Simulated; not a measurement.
# S2Bi4, B3LYP: a self-consistent calculation at fixed positions

Program: an electronic-structure code (development build), plane waves with its own PAW datasets. The cell is a known structure type with other elements put in, then strained and with its atoms displaced. It was generated, and needn't be a real material.

## Input

Lengths are in Å, energies in eV and positions fractional. Keys for the starting density, mixing and convergence are left out.

```yaml
crystal:
  lattice:
    - [0.018065, 5.781751, 0.170054]
    - [7.228912, -2.868596, -0.080036]
    - [3.129277, -0.184203, -6.857379]
  atoms:
    - { symbol: S, position: [0.82397, 0.63323, 0.619867] }
    - { symbol: S, position: [0.1529, 0.350908, 0.378991] }
    - { symbol: Bi, position: [0.104451, 0.271775, 0.908934] }
    - { symbol: Bi, position: [0.857614, 0.709451, 0.113531] }
    - { symbol: Bi, position: [0.520702, 0.052415, 0.729924] }
    - { symbol: Bi, position: [0.477603, 0.947408, 0.251324] }
kpoints:
  mp_grid: { grid: [2, 2, 2], shift: [0, 0, 0] }
magnetization:
  spin_polarized: false
scf:
  occupations: { method: fermi_dirac }
hamiltonian:
  pseudopotentials: { kind: paw }
  xc: b3lyp
basis:
  ecutwfc: 420
```

## Result

The hybrid ran on the mesh above. Its free energy and density were then corrected to a 4×3×3 mesh, by adding the change that a BLYP run showed between the two meshes.

- Free energy: -51454.1956 eV per cell, -8575.6993 eV per atom (its zero depends on the PAW datasets)
- Valence electrons: 72
- k-points at the start of the run: 8
- Spin: not polarised

Electrons near each atom are the smooth valence density's integral over a sphere (radii in Å: S 1.32, Bi 1.40). The spheres may overlap, only waves up to 11 Å⁻¹ are summed, and the values aren't ionic charges.

| Atom | Electrons |
|---|---|
| S 1 | 4.88 |
| S 2 | 4.88 |
| Bi 3 | 12.50 |
| Bi 4 | 12.50 |
| Bi 5 | 12.51 |
| Bi 6 | 12.53 |

Long-wave Fourier components of the smooth valence density, as its integral over the cell times exp(-iG·r), in electrons:

| h k l | d, Å | Re | Im |
|---|---|---|---|
| 0 0 1 | 6.851 | 11.1 | -1.59 |
| 0 1 0 | 6.585 | 12.6 | -0.60 |
| 0 1 1 | 6.206 | 16.6 | 0.20 |
| 1 0 0 | 5.347 | -1.73 | 2.24 |
| 1 -1 0 | 5.232 | -6.85 | 0.76 |
| 1 -1 -1 | 4.677 | 9.78 | 2.69 |
| 1 0 1 | 4.472 | 11.5 | 0.33 |
| 1 0 -1 | 3.998 | 8.68 | 0.49 |
| 0 1 -1 | 3.991 | -14.7 | -1.10 |
| 1 -1 1 | 3.781 | 6.60 | 0.44 |
| 0 1 2 | 3.740 | 3.74 | -3.29 |
| 1 -2 -1 | 3.651 | -11.6 | -0.44 |
| 1 1 1 | 3.624 | -7.64 | -0.40 |
| 0 2 1 | 3.610 | -1.97 | 0.36 |

This state isn't known to be the ground state.
